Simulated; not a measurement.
# Si4Fe4C, PBE: a self-consistent calculation at fixed positions

Program: an electronic-structure code (development build), plane waves with its own PAW datasets. The cell is a crystal's, with a point defect. It was generated, and needn't be a real material.

## Input

Lengths are in Å, energies in eV and positions fractional. Keys for the starting density, mixing and convergence are left out.

```yaml
crystal:
  lattice:
    - [6.280512, 3.183315, 0.026373]
    - [0.067082, 6.232464, 0.098653]
    - [-0.011477, 0.049326, 3.16934]
  atoms:
    - { symbol: Si, position: [0.999906, 0.999039, 0.002088] }
    - { symbol: Si, position: [0.002553, 0.490291, 0.996747] }
    - { symbol: Si, position: [0.510529, 0.239085, 0.975201] }
    - { symbol: Si, position: [0.505858, 0.740978, 0.991782] }
    - { symbol: Fe, position: [0.250412, 0.122333, 0.519542] }
    - { symbol: Fe, position: [0.250188, 0.611343, 0.497989] }
    - { symbol: Fe, position: [0.749307, 0.365518, 0.507602] }
    - { symbol: Fe, position: [0.765656, 0.87975, 0.474074] }
    - { symbol: C, position: [0.994914, 0.109369, 0.487399] }
kpoints:
  mp_grid: { grid: [3, 3, 6], shift: [0.0, 0.5, 0.5] }
magnetization:
  spin_polarized: false
scf:
  occupations: { method: fermi_dirac, width: 0.062 }
  lower_state_search: "off"
hamiltonian:
  pseudopotentials: { kind: paw }
  xc: pbe
basis:
  ecutwfc: 420
```

## Result

- Free energy: -20711.0013 eV per cell, -2301.2224 eV per atom (its zero depends on the PAW datasets)
- Energy extrapolated to zero smearing: -20710.9246 eV per cell
- Valence electrons: 84
- k-points at the start of the run: 27
- Spin: not polarised

Electrons near each atom are the smooth valence density's integral over a sphere (radii in Å: Si 1.40, Fe 1.40, C 1.06). The spheres may overlap, only waves up to 11 Å⁻¹ are summed, and the values aren't ionic charges.

| Atom | Electrons |
|---|---|
| Si 1 | 4.49 |
| Si 2 | 3.10 |
| Si 3 | 3.14 |
| Si 4 | 3.04 |
| Fe 5 | 15.92 |
| Fe 6 | 15.44 |
| Fe 7 | 16.17 |
| Fe 8 | 15.50 |
| C 9 | 4.55 |

Long-wave Fourier components of the smooth valence density, as its integral over the cell times exp(-iG·r), in electrons:

| h k l | d, Å | Re | Im |
|---|---|---|---|
| 1 0 0 | 6.246 | 4.85 | 0.30 |
| 1 1 0 | 5.623 | 4.02 | 0.39 |
| 0 1 0 | 5.527 | 2.91 | -3.96 |
| 2 1 0 | 3.497 | 0.38 | 1.82 |
| 1 -1 0 | 3.428 | 2.72 | 2.34 |
| 0 0 1 | 3.168 | -44.7 | 0.00 |
| 2 0 0 | 3.123 | -39.5 | 2.16 |
| 1 2 0 | 3.115 | -41.3 | -4.13 |
| 1 0 -1 | 2.834 | -5.72 | 0.68 |
| 1 0 1 | 2.817 | -0.71 | -0.44 |
| 2 2 0 | 2.812 | -2.99 | -1.87 |
| 1 1 1 | 2.790 | -0.17 | -0.28 |
| 0 1 1 | 2.787 | 0.92 | 1.95 |
| 0 2 0 | 2.763 | 2.06 | -2.18 |

This state isn't known to be the ground state.
